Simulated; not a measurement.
# B8P8, PBE: a self-consistent calculation at fixed positions

Program: an electronic-structure code (development build), plane waves with its own PAW datasets. The cell is a slab in vacuum. It was generated, and needn't be a real material.

## Input

Lengths are in Å, energies in eV and positions fractional. Keys for the starting density, mixing and convergence are left out.

```yaml
crystal:
  lattice:
    - [3.093941, 0.0, 0.0]
    - [-1.543342, 2.693224, 0.0]
    - [0.0, 0.0, 34.9104442]
  atoms:
    - { symbol: B, position: [0.892968, 0.120192, 0.23446018] }
    - { symbol: B, position: [0.533189, 0.457885, 0.30782588] }
    - { symbol: B, position: [0.21986, 0.77927, 0.38227805] }
    - { symbol: B, position: [0.890962, 0.122583, 0.45377317] }
    - { symbol: B, position: [0.545915, 0.42854, 0.52686892] }
    - { symbol: B, position: [0.216213, 0.767154, 0.60103701] }
    - { symbol: B, position: [0.876053, 0.106489, 0.67481637] }
    - { symbol: B, position: [0.534671, 0.42398, 0.74574001] }
    - { symbol: P, position: [0.546209, 0.462999, 0.25339198] }
    - { symbol: P, position: [0.233809, 0.798087, 0.3259121] }
    - { symbol: P, position: [0.872204, 0.09692, 0.40073888] }
    - { symbol: P, position: [0.526482, 0.439864, 0.47237189] }
    - { symbol: P, position: [0.209285, 0.75813, 0.5437449] }
    - { symbol: P, position: [0.876845, 0.080001, 0.61903933] }
    - { symbol: P, position: [0.564977, 0.447828, 0.69043643] }
    - { symbol: P, position: [0.24079, 0.762768, 0.76553982] }
kpoints:
  mp_grid: { grid: [7, 7, 1], shift: [0.0, 0.0, 0.0] }
magnetization:
  spin_polarized: false
scf:
  occupations: { method: fermi_dirac }
hamiltonian:
  pseudopotentials: { kind: paw }
  xc: pbe
basis:
  ecutwfc: 420
efield:
  axis: 3
  dipole_correction: true
  amplitude: -0.092
```

## Result

- Free energy: -7294.8629 eV per cell, -455.9289 eV per atom (its zero depends on the PAW datasets)
- Energy extrapolated to zero smearing: -7294.7719 eV per cell
- Valence electrons: 64
- k-points at the start of the run: 25
- Spin: not polarised

Electrons near each atom are the smooth valence density's integral over a sphere (radii in Å: B 1.15, P 1.39). The spheres may overlap, only waves up to 11 Å⁻¹ are summed, and the values aren't ionic charges.

| Atom | Electrons |
|---|---|
| B 1 | 3.12 |
| B 2 | 3.57 |
| B 3 | 3.50 |
| B 4 | 3.63 |
| B 5 | 3.62 |
| B 6 | 3.49 |
| B 7 | 3.62 |
| B 8 | 3.44 |
| P 9 | 5.44 |
| P 10 | 5.42 |
| P 11 | 5.53 |
| P 12 | 5.48 |
| P 13 | 5.43 |
| P 14 | 5.44 |
| P 15 | 5.50 |
| P 16 | 5.03 |

Long-wave Fourier components of the smooth valence density, as its integral over the cell times exp(-iG·r), in electrons:

| h k l | d, Å | Re | Im |
|---|---|---|---|
| 0 0 1 | 34.910 | -33.6 | 0.45 |
| 0 0 2 | 17.455 | -8.72 | 0.30 |
| 0 0 3 | 11.637 | 7.89 | -0.52 |
| 0 0 4 | 8.728 | 7.84 | 0.02 |
| 0 0 5 | 6.982 | -1.89 | -0.47 |
| 0 0 6 | 5.818 | -5.70 | 0.75 |
| 0 0 7 | 4.987 | -1.51 | 0.38 |
| 0 0 8 | 4.364 | 3.87 | -0.94 |
| 0 0 9 | 3.879 | 3.24 | 0.25 |
| 0 0 10 | 3.491 | -1.72 | -0.32 |
| 0 0 11 | 3.174 | -5.14 | 0.85 |
| 0 0 12 | 2.909 | -0.24 | -0.26 |
| 0 1 0 | 2.693 | -1.34 | -0.07 |
| 0 0 13 | 2.685 | 11.8 | -0.29 |

This state isn't known to be the ground state.
